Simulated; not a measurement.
# Ga6Li2I2, a composed functional: a self-consistent calculation at fixed positions

Program: an electronic-structure code (development build), plane waves with its own PAW datasets. The cell is a known structure type with other elements put in, then strained and with its atoms displaced. It was generated, and needn't be a real material.

## Input

Lengths are in Å, energies in eV and positions fractional. Keys for the starting density, mixing and convergence are left out.

```yaml
crystal:
  lattice:
    - [6.084389, -0.009703, -0.006857]
    - [-3.050597, 5.254822, -0.015197]
    - [-0.006471, -0.020298, 5.721158]
  atoms:
    - { symbol: Ga, position: [0.344042, 0.092394, 0.909262] }
    - { symbol: Ga, position: [0.249699, 0.340787, 0.417546] }
    - { symbol: Ga, position: [0.908596, 0.246174, 0.913227] }
    - { symbol: Ga, position: [0.656908, 0.902335, 0.410613] }
    - { symbol: Ga, position: [0.749335, 0.652339, 0.912836] }
    - { symbol: Ga, position: [0.089011, 0.752808, 0.417586] }
    - { symbol: Li, position: [0.005062, 0.003894, 0.6608] }
    - { symbol: Li, position: [0.999634, 0.004525, 0.170386] }
    - { symbol: I, position: [0.336663, 0.667827, 0.250807] }
    - { symbol: I, position: [0.664243, 0.336628, 0.743883] }
kpoints:
  mp_grid: { grid: [4, 4, 3], shift: [0.5, 0.5, 0.0] }
magnetization:
  spin_polarized: false
scf:
  occupations: { method: fermi_dirac }
  lower_state_search: "off"
hamiltonian:
  pseudopotentials: { kind: paw }
  xc: { exchange: pbe, correlation: pbe }
basis:
  ecutwfc: 420
```

## Result

- Free energy: -38105.9946 eV per cell, -3810.5995 eV per atom (its zero depends on the PAW datasets)
- Energy extrapolated to zero smearing: -38105.9153 eV per cell
- Valence electrons: 118
- k-points at the start of the run: 24
- Spin: not polarised

Electrons near each atom are the smooth valence density's integral over a sphere (radii in Å: Ga 1.40, Li 1.40, I 1.40). The spheres may overlap, only waves up to 11 Å⁻¹ are summed, and the values aren't ionic charges.

| Atom | Electrons |
|---|---|
| Ga 1 | 12.73 |
| Ga 2 | 12.69 |
| Ga 3 | 12.58 |
| Ga 4 | 12.86 |
| Ga 5 | 12.83 |
| Ga 6 | 12.61 |
| Li 7 | 3.56 |
| Li 8 | 3.51 |
| I 9 | 16.31 |
| I 10 | 16.34 |

Long-wave Fourier components of the smooth valence density, as its integral over the cell times exp(-iG·r), in electrons:

| h k l | d, Å | Re | Im |
|---|---|---|---|
| 0 0 1 | 5.721 | -1.14 | 0.56 |
| 1 -1 0 | 5.272 | -0.97 | -0.49 |
| 1 0 0 | 5.257 | -2.74 | 0.15 |
| 0 1 0 | 5.250 | -2.42 | 0.10 |
| 0 1 -1 | 3.882 | -28.5 | -11.9 |
| 1 0 -1 | 3.882 | 27.2 | 12.4 |
| 1 -1 1 | 3.880 | 28.6 | -11.7 |
| 1 -1 -1 | 3.874 | -29.6 | -11.5 |
| 1 0 1 | 3.860 | -27.4 | 12.4 |
| 0 1 1 | 3.854 | 28.6 | -12.8 |
| 2 -1 0 | 3.042 | 2.67 | 0.15 |
| 1 -2 0 | 3.038 | 1.88 | 0.95 |
| 1 1 0 | 3.030 | 2.22 | -1.00 |
| 0 0 2 | 2.861 | 3.45 | 43.0 |

This state isn't known to be the ground state.
